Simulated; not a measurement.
# Cl6Cr2Ti, B3LYP: a self-consistent calculation at fixed positions

Program: an electronic-structure code (development build), plane waves with its own PAW datasets. The cell is a known structure type with other elements put in, at an estimated volume. It was generated, and needn't be a real material.

## Input

Lengths are in Å, energies in eV and positions fractional. Keys for the starting density, mixing and convergence are left out.

```yaml
crystal:
  lattice:
    - [0.0, 4.524995, 4.524995]
    - [4.524995, 0.0, 4.524995]
    - [4.524995, 4.524995, 0.0]
  atoms:
    - { symbol: Cl, position: [0.76, 0.24, 0.24] }
    - { symbol: Cl, position: [0.24, 0.76, 0.24] }
    - { symbol: Cl, position: [0.24, 0.76, 0.76] }
    - { symbol: Cl, position: [0.76, 0.24, 0.76] }
    - { symbol: Cl, position: [0.24, 0.24, 0.76] }
    - { symbol: Cl, position: [0.76, 0.76, 0.24] }
    - { symbol: Cr, position: [0.25, 0.25, 0.25] }
    - { symbol: Cr, position: [0.75, 0.75, 0.75] }
    - { symbol: Ti, position: [0.0, 0.0, 0.0] }
kpoints:
  mp_grid: { grid: [2, 2, 2], shift: [0, 0, 0] }
magnetization:
  spin_polarized: false
scf:
  occupations: { method: fermi_dirac, width: 0.1347 }
hamiltonian:
  pseudopotentials: { kind: paw }
  xc: b3lyp
basis:
  ecutwfc: 420
```

## Result

The hybrid ran on the mesh above. Its free energy and density were then corrected to a 4×4×4 mesh, by adding the change that a BLYP run showed between the two meshes.

- Free energy: -15778.7186 eV per cell, -1753.1910 eV per atom (its zero depends on the PAW datasets)
- Valence electrons: 82
- k-points at the start of the run: 3
- Spin: not polarised

Electrons near each atom are the smooth valence density's integral over a sphere (radii in Å: Cl 1.28, Cr 1.40, Ti 1.40). The spheres may overlap, only waves up to 11 Å⁻¹ are summed, and the values aren't ionic charges.

| Atom | Electrons |
|---|---|
| Cl 1 | 6.37 |
| Cl 2 | 6.37 |
| Cl 3 | 6.37 |
| Cl 4 | 6.37 |
| Cl 5 | 6.37 |
| Cl 6 | 6.37 |
| Cr 7 | 12.47 |
| Cr 8 | 12.47 |
| Ti 9 | 12.11 |

Long-wave Fourier components of the smooth valence density, as its integral over the cell times exp(-iG·r), in electrons:

| h k l | d, Å | Re | Im |
|---|---|---|---|
| 0 0 1 | 5.225 | 11.9 | 0.00 |
| 0 1 0 | 5.225 | 11.9 | 0.00 |
| 1 0 0 | 5.225 | 11.9 | 0.00 |
| 1 1 1 | 5.225 | 11.9 | 0.00 |
| 0 1 1 | 4.525 | -2.80 | 0.00 |
| 1 0 1 | 4.525 | -2.80 | 0.00 |
| 1 1 0 | 4.525 | -2.80 | 0.00 |
| 0 1 -1 | 3.200 | 19.3 | 0.00 |
| 1 0 -1 | 3.200 | 19.3 | 0.00 |
| 1 1 2 | 3.200 | 19.3 | 0.00 |
| 1 2 1 | 3.200 | 19.3 | 0.00 |
| 1 -1 0 | 3.200 | 19.3 | 0.00 |
| 2 1 1 | 3.200 | 19.3 | 0.00 |
| 1 1 -1 | 2.729 | 6.31 | 0.00 |

This state isn't known to be the ground state.
